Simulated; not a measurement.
# Ca2Sn6, r2SCAN: a self-consistent calculation at fixed positions

Program: an electronic-structure code (development build), plane waves with its own PAW datasets. The cell is strained, with displaced atoms. It was generated, and needn't be a real material.

## Input

Lengths are in Å, energies in eV and positions fractional. Keys for the starting density, mixing and convergence are left out.

```yaml
crystal:
  lattice:
    - [9.565153, 0.015938, -0.023879]
    - [0.007969, 4.781524, 0.014984]
    - [-0.011939, 0.014984, 4.773727]
  atoms:
    - { symbol: Ca, position: [0.990705, 0.904483, 0.979578] }
    - { symbol: Ca, position: [0.549589, 0.972806, 0.009705] }
    - { symbol: Sn, position: [0.982753, 0.507869, 0.510164] }
    - { symbol: Sn, position: [0.505595, 0.552933, 0.518596] }
    - { symbol: Sn, position: [0.256367, 0.921741, 0.504242] }
    - { symbol: Sn, position: [0.744143, 0.006968, 0.550271] }
    - { symbol: Sn, position: [0.245922, 0.515898, 0.984489] }
    - { symbol: Sn, position: [0.753388, 0.469163, 0.993033] }
kpoints:
  mp_grid: { grid: [2, 4, 4], shift: [0.5, 0.5, 0.0] }
magnetization:
  spin_polarized: false
scf:
  occupations: { method: fermi_dirac }
  lower_state_search: "off"
hamiltonian:
  pseudopotentials: { kind: paw }
  xc: r2scan
basis:
  ecutwfc: 500
```

## Result

- Free energy: -39876.7652 eV per cell, -4984.5957 eV per atom (its zero depends on the PAW datasets)
- Energy extrapolated to zero smearing: -39876.7107 eV per cell
- Valence electrons: 104
- k-points at the start of the run: 16
- Spin: not polarised

Electrons near each atom are the smooth valence density's integral over a sphere (radii in Å: Ca 1.40, Sn 1.40). The spheres may overlap, only waves up to 11 Å⁻¹ are summed, and the values aren't ionic charges.

| Atom | Electrons |
|---|---|
| Ca 1 | 8.50 |
| Ca 2 | 8.52 |
| Sn 3 | 12.21 |
| Sn 4 | 12.22 |
| Sn 5 | 12.18 |
| Sn 6 | 12.28 |
| Sn 7 | 12.17 |
| Sn 8 | 12.27 |

Long-wave Fourier components of the smooth valence density, as the integral over the cell of the density times exp(-iG·r), in electrons:

| h k l | d, Å | Re | Im |
|---|---|---|---|
| 1 0 0 | 9.565 | -0.03 | 5.26 |
| 2 0 0 | 4.782 | -8.56 | -2.01 |
| 0 1 0 | 4.781 | -8.75 | 13.4 |
| 0 0 1 | 4.774 | -6.37 | 7.74 |
| 1 1 0 | 4.283 | 5.02 | 2.28 |
| 1 0 -1 | 4.280 | 3.99 | 1.01 |
| 1 -1 0 | 4.271 | -10.1 | 2.60 |
| 1 0 1 | 4.263 | -0.88 | 2.39 |
| 0 1 1 | 3.389 | -6.67 | -3.05 |
| 2 0 -1 | 3.387 | -7.08 | -2.17 |
| 2 1 0 | 3.387 | -6.52 | 0.46 |
| 2 -1 0 | 3.376 | -6.63 | -8.93 |
| 2 0 1 | 3.370 | -7.33 | -6.52 |
| 0 1 -1 | 3.368 | -5.07 | -4.02 |

This state isn't known to be the ground state.
